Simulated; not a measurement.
# Nd2B4Ru6, PBE: a self-consistent calculation at fixed positions

Program: an electronic-structure code (development build), plane waves with its own PAW datasets. The cell is disordered. It was generated, and needn't be a real material.

## Input

Lengths are in Å, energies in eV and positions fractional. Keys for the starting density, mixing and convergence are left out.

```yaml
crystal:
  lattice:
    - [5.762596, 0.592333, 0.575191]
    - [0.078489, 6.140723, -0.621965]
    - [0.626308, -0.861222, 5.221634]
  atoms:
    - { symbol: Nd, position: [0.929733, 0.687544, 0.087467] }
    - { symbol: Nd, position: [0.724827, 0.316099, 0.400983] }
    - { symbol: B, position: [0.804623, 0.934562, 0.554049] }
    - { symbol: B, position: [0.08666, 0.027338, 0.456278] }
    - { symbol: B, position: [0.794409, 0.685707, 0.671856] }
    - { symbol: B, position: [0.521044, 0.048098, 0.788117] }
    - { symbol: Ru, position: [0.21045, 0.167523, 0.118837] }
    - { symbol: Ru, position: [0.866507, 0.223578, 0.845261] }
    - { symbol: Ru, position: [0.428538, 0.746565, 0.902953] }
    - { symbol: Ru, position: [0.319611, 0.55674, 0.301428] }
    - { symbol: Ru, position: [0.470668, 0.935407, 0.38262] }
    - { symbol: Ru, position: [0.244832, 0.346476, 0.656709] }
kpoints:
  mp_grid: { grid: [3, 3, 4], shift: [0.5, 0.5, 0.0] }
magnetization:
  spin_polarized: false
scf:
  occupations: { method: fermi_dirac }
  lower_state_search: "off"
hamiltonian:
  pseudopotentials: { kind: paw }
  xc: pbe
basis:
  ecutwfc: 420
```

## Result

- Free energy: -50551.0092 eV per cell, -4212.5841 eV per atom (its zero depends on the PAW datasets)
- Energy extrapolated to zero smearing: -50550.5035 eV per cell
- Valence electrons: 136
- k-points at the start of the run: 19
- Spin: not polarised

Electrons near each atom are the smooth valence density's integral over a sphere (radii in Å: Nd 1.40, B 1.15, Ru 1.40). The spheres may overlap, only waves up to 11 Å⁻¹ are summed, and the values aren't ionic charges.

| Atom | Electrons |
|---|---|
| Nd 1 | 11.80 |
| Nd 2 | 11.87 |
| B 3 | 3.25 |
| B 4 | 2.99 |
| B 5 | 2.75 |
| B 6 | 2.94 |
| Ru 7 | 15.30 |
| Ru 8 | 15.37 |
| Ru 9 | 15.23 |
| Ru 10 | 15.13 |
| Ru 11 | 15.45 |
| Ru 12 | 15.24 |

Long-wave Fourier components of the smooth valence density, as its integral over the cell times exp(-iG·r), in electrons:

| h k l | d, Å | Re | Im |
|---|---|---|---|
| 0 1 0 | 5.884 | -2.06 | -10.8 |
| 1 0 0 | 5.631 | -9.30 | -18.5 |
| 0 0 1 | 5.008 | 2.21 | -7.93 |
| 0 1 -1 | 4.500 | -8.07 | 8.96 |
| 1 1 0 | 4.447 | -5.11 | -12.6 |
| 1 0 1 | 4.267 | 3.46 | 4.84 |
| 1 -1 0 | 3.772 | -5.90 | 23.4 |
| 1 -1 1 | 3.669 | -9.46 | 0.05 |
| 1 1 -1 | 3.379 | -2.63 | -14.2 |
| 1 0 -1 | 3.373 | 20.1 | -7.17 |
| 0 1 1 | 3.368 | 10.0 | 6.68 |
| 1 1 1 | 3.273 | 4.86 | -9.59 |
| 0 2 0 | 2.942 | -19.3 | -3.05 |
| 0 2 -1 | 2.928 | -13.3 | -5.53 |

This state isn't known to be the ground state.
